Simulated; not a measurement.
# AlTe4SnRb2, a composed functional: a self-consistent calculation at fixed positions

Program: an electronic-structure code (development build), plane waves with its own PAW datasets. The cell is a known structure type with other elements put in, at an estimated volume. It was generated, and needn't be a real material.

## Input

Lengths are in Å, energies in eV and positions fractional. Keys for the starting density, mixing and convergence are left out.

```yaml
crystal:
  lattice:
    - [-4.334382, 4.334382, 3.635719]
    - [4.334382, -4.334382, 3.635719]
    - [4.334382, 4.334382, -3.635719]
  atoms:
    - { symbol: Al, position: [0.0, 0.0, 0.0] }
    - { symbol: Te, position: [0.4297, 0.4297, 0.3422] }
    - { symbol: Te, position: [0.5703, 0.9125, 0.0] }
    - { symbol: Te, position: [0.0875, 0.0875, 0.6578] }
    - { symbol: Te, position: [0.9125, 0.5703, 0.0] }
    - { symbol: Sn, position: [0.5, 0.5, 0.0] }
    - { symbol: Rb, position: [0.0, 0.5, 0.5] }
    - { symbol: Rb, position: [0.5, 0.0, 0.5] }
kpoints:
  mp_grid: { grid: [3, 3, 3], shift: [0.0, 0.0, 0.0] }
magnetization:
  spin_polarized: false
scf:
  occupations: { method: fermi_dirac }
  lower_state_search: "off"
hamiltonian:
  pseudopotentials: { kind: paw }
  xc: { exchange: r2scan, correlation: pbesol }
basis:
  ecutwfc: 500
```

## Result

- Free energy: -41182.9536 eV per cell, -5147.8692 eV per atom (its zero depends on the PAW datasets)
- Energy extrapolated to zero smearing: -41182.9140 eV per cell
- Valence electrons: 99
- k-points at the start of the run: 6
- Spin: not polarised

Electrons near each atom are the smooth valence density's integral over a sphere (radii in Å: Al 1.40, Te 1.40, Sn 1.40, Rb 1.40). The spheres may overlap, only waves up to 11 Å⁻¹ are summed, and the values aren't ionic charges.

| Atom | Electrons |
|---|---|
| Al 1 | 1.77 |
| Te 2 | 14.18 |
| Te 3 | 14.18 |
| Te 4 | 14.18 |
| Te 5 | 14.18 |
| Sn 6 | 12.30 |
| Rb 7 | 7.49 |
| Rb 8 | 7.49 |

Long-wave Fourier components of the smooth valence density, as its integral over the cell times exp(-iG·r), in electrons:

| h k l | d, Å | Re | Im |
|---|---|---|---|
| 0 0 1 | 6.130 | 12.1 | 0.00 |
| 1 -1 0 | 6.130 | 12.1 | 0.00 |
| 0 1 0 | 5.571 | -11.2 | 0.00 |
| 0 1 -1 | 5.571 | -11.2 | 0.00 |
| 1 0 0 | 5.571 | -11.2 | 0.00 |
| 1 0 -1 | 5.571 | -11.2 | 0.00 |
| 1 -1 1 | 4.334 | -3.18 | 0.00 |
| 1 -1 -1 | 4.334 | -3.18 | 0.00 |
| 1 1 -1 | 3.636 | -23.2 | 0.00 |
| 0 1 1 | 3.421 | -7.70 | 30.8 |
| 0 1 -2 | 3.421 | -7.70 | 30.8 |
| 1 0 1 | 3.421 | -7.70 | 30.8 |
| 1 0 -2 | 3.421 | -7.70 | 30.8 |
| 1 -2 0 | 3.421 | -7.70 | 30.8 |

This state isn't known to be the ground state.
